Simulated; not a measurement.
# O4In2Rb2, a composed functional: a self-consistent calculation at fixed positions

Program: an electronic-structure code (development build), plane waves with its own PAW datasets. The cell is a known structure type with other elements put in, at an estimated volume. It was generated, and needn't be a real material.

## Input

Lengths are in Å, energies in eV and positions fractional. Keys for the starting density, mixing and convergence are left out.

```yaml
crystal:
  lattice:
    - [0.0, 4.129794, 4.129794]
    - [4.129794, 0.0, 4.129794]
    - [4.129794, 4.129794, 0.0]
  atoms:
    - { symbol: O, position: [0.125, 0.125, 0.125] }
    - { symbol: O, position: [0.625, 0.125, 0.125] }
    - { symbol: O, position: [0.125, 0.125, 0.625] }
    - { symbol: O, position: [0.125, 0.625, 0.125] }
    - { symbol: In, position: [0.0, 0.0, 0.0] }
    - { symbol: In, position: [0.25, 0.25, 0.25] }
    - { symbol: Rb, position: [0.5, 0.5, 0.5] }
    - { symbol: Rb, position: [0.75, 0.75, 0.75] }
kpoints:
  mp_grid: { grid: [2, 2, 2], shift: [0, 0, 0] }
magnetization:
  spin_polarized: false
scf:
  occupations: { method: fermi_dirac, width: 0.0261 }
hamiltonian:
  pseudopotentials: { kind: paw }
  xc:
    exchange: pbe
    correlation: pbe
    exx: { coeff: 0.457, omega: 0.117 }
basis:
  ecutwfc: 420
```

## Result

The hybrid ran on the mesh above. Its free energy and density were then corrected to a 4×4×4 mesh, by adding the change that a PBE run showed between the two meshes.

- Free energy: -20017.2901 eV per cell, -2502.1613 eV per atom (its zero depends on the PAW datasets)
- Valence electrons: 68
- k-points at the start of the run: 3
- Spin: not polarised

Electrons near each atom are the smooth valence density's integral over a sphere (radii in Å: O 0.95, In 1.40, Rb 1.40). The spheres may overlap, only waves up to 11 Å⁻¹ are summed, and the values aren't ionic charges.

| Atom | Electrons |
|---|---|
| O 1 | 6.02 |
| O 2 | 6.02 |
| O 3 | 6.02 |
| O 4 | 6.02 |
| In 5 | 13.68 |
| In 6 | 13.68 |
| Rb 7 | 7.45 |
| Rb 8 | 7.45 |

Long-wave Fourier components of the smooth valence density, as the integral over the cell of the density times exp(-iG·r), in electrons:

| h k l | d, Å | Re | Im |
|---|---|---|---|
| 0 0 1 | 4.769 | 11.8 | -11.8 |
| 0 1 0 | 4.769 | 11.8 | -11.8 |
| 1 0 0 | 4.769 | 11.8 | -11.8 |
| 1 1 1 | 4.769 | 11.8 | 11.8 |
| 0 1 -1 | 2.920 | 22.7 | 0.00 |
| 1 0 -1 | 2.920 | 22.7 | 0.00 |
| 1 1 2 | 2.920 | 22.7 | 0.00 |
| 1 2 1 | 2.920 | 22.7 | 0.00 |
| 1 -1 0 | 2.920 | 22.7 | 0.00 |
| 2 1 1 | 2.920 | 22.7 | 0.00 |
| 0 1 2 | 2.490 | -2.48 | -2.48 |
| 0 2 1 | 2.490 | -2.48 | -2.48 |
| 1 0 2 | 2.490 | -2.48 | -2.48 |
| 1 1 -1 | 2.490 | -2.48 | 2.48 |

This state isn't known to be the ground state.
